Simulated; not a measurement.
# V3GaB3, revPBE: a self-consistent calculation at fixed positions

Program: an electronic-structure code (development build), plane waves with its own PAW datasets. The cell is a crystal's, with a point defect. It was generated, and needn't be a real material.

## Input

Lengths are in Å, energies in eV and positions fractional. Keys for the starting density, mixing and convergence are left out.

```yaml
crystal:
  lattice:
    - [-0.002144, 3.203788, 0.001208]
    - [3.124238, -0.00209, -0.00151]
    - [1.564395, 1.59824, -6.92804]
  atoms:
    - { symbol: V, position: [0.996171, 0.090697, 0.010965] }
    - { symbol: V, position: [0.326861, 0.756027, 0.365315] }
    - { symbol: V, position: [0.696911, 0.249701, 0.60875] }
    - { symbol: Ga, position: [0.43135, 0.446346, 0.12966] }
    - { symbol: B, position: [0.510276, 0.538678, 0.866744] }
    - { symbol: B, position: [0.055863, 0.607034, 0.732489] }
    - { symbol: B, position: [0.893659, 0.374001, 0.28711] }
kpoints:
  mp_grid: { grid: [6, 6, 3], shift: [0.0, 0.5, 0.5] }
magnetization:
  spin_polarized: false
scf:
  occupations: { method: cold, width: 0.0356 }
  lower_state_search: "off"
hamiltonian:
  pseudopotentials: { kind: paw }
  xc: revpbe
basis:
  ecutwfc: 420
```

## Result

- Free energy: -13001.9738 eV per cell, -1857.4248 eV per atom (its zero depends on the PAW datasets)
- Energy extrapolated to zero smearing: -13001.9740 eV per cell
- Valence electrons: 61
- k-points at the start of the run: 54
- Spin: not polarised

Electrons near each atom are the smooth valence density's integral over a sphere (radii in Å: V 1.40, Ga 1.40, B 1.15). The spheres may overlap, only waves up to 11 Å⁻¹ are summed, and the values aren't ionic charges.

| Atom | Electrons |
|---|---|
| V 1 | 12.94 |
| V 2 | 12.89 |
| V 3 | 12.49 |
| Ga 4 | 14.18 |
| B 5 | 3.37 |
| B 6 | 3.03 |
| B 7 | 3.39 |

Long-wave Fourier components of the smooth valence density, as its integral over the cell times exp(-iG·r), in electrons:

| h k l | d, Å | Re | Im |
|---|---|---|---|
| 0 0 1 | 6.928 | 3.83 | -8.97 |
| 0 0 2 | 3.464 | 5.96 | -8.80 |
| 1 0 0 | 3.122 | -5.52 | -2.70 |
| 1 0 1 | 3.121 | -6.17 | 2.08 |
| 0 1 1 | 3.048 | 7.46 | -0.96 |
| 0 1 0 | 3.047 | -4.87 | -7.50 |
| 1 0 -1 | 2.633 | 16.4 | -8.88 |
| 1 0 2 | 2.631 | 15.7 | 6.91 |
| 0 1 2 | 2.589 | -9.44 | -0.24 |
| 0 1 -1 | 2.587 | -6.11 | -9.12 |
| 0 0 3 | 2.309 | 9.26 | -3.80 |
| 1 -1 0 | 2.238 | 0.28 | 5.05 |
| 1 1 1 | 2.235 | 0.08 | -3.77 |
| 1 -1 -1 | 2.131 | 14.6 | 8.37 |

This state isn't known to be the ground state.
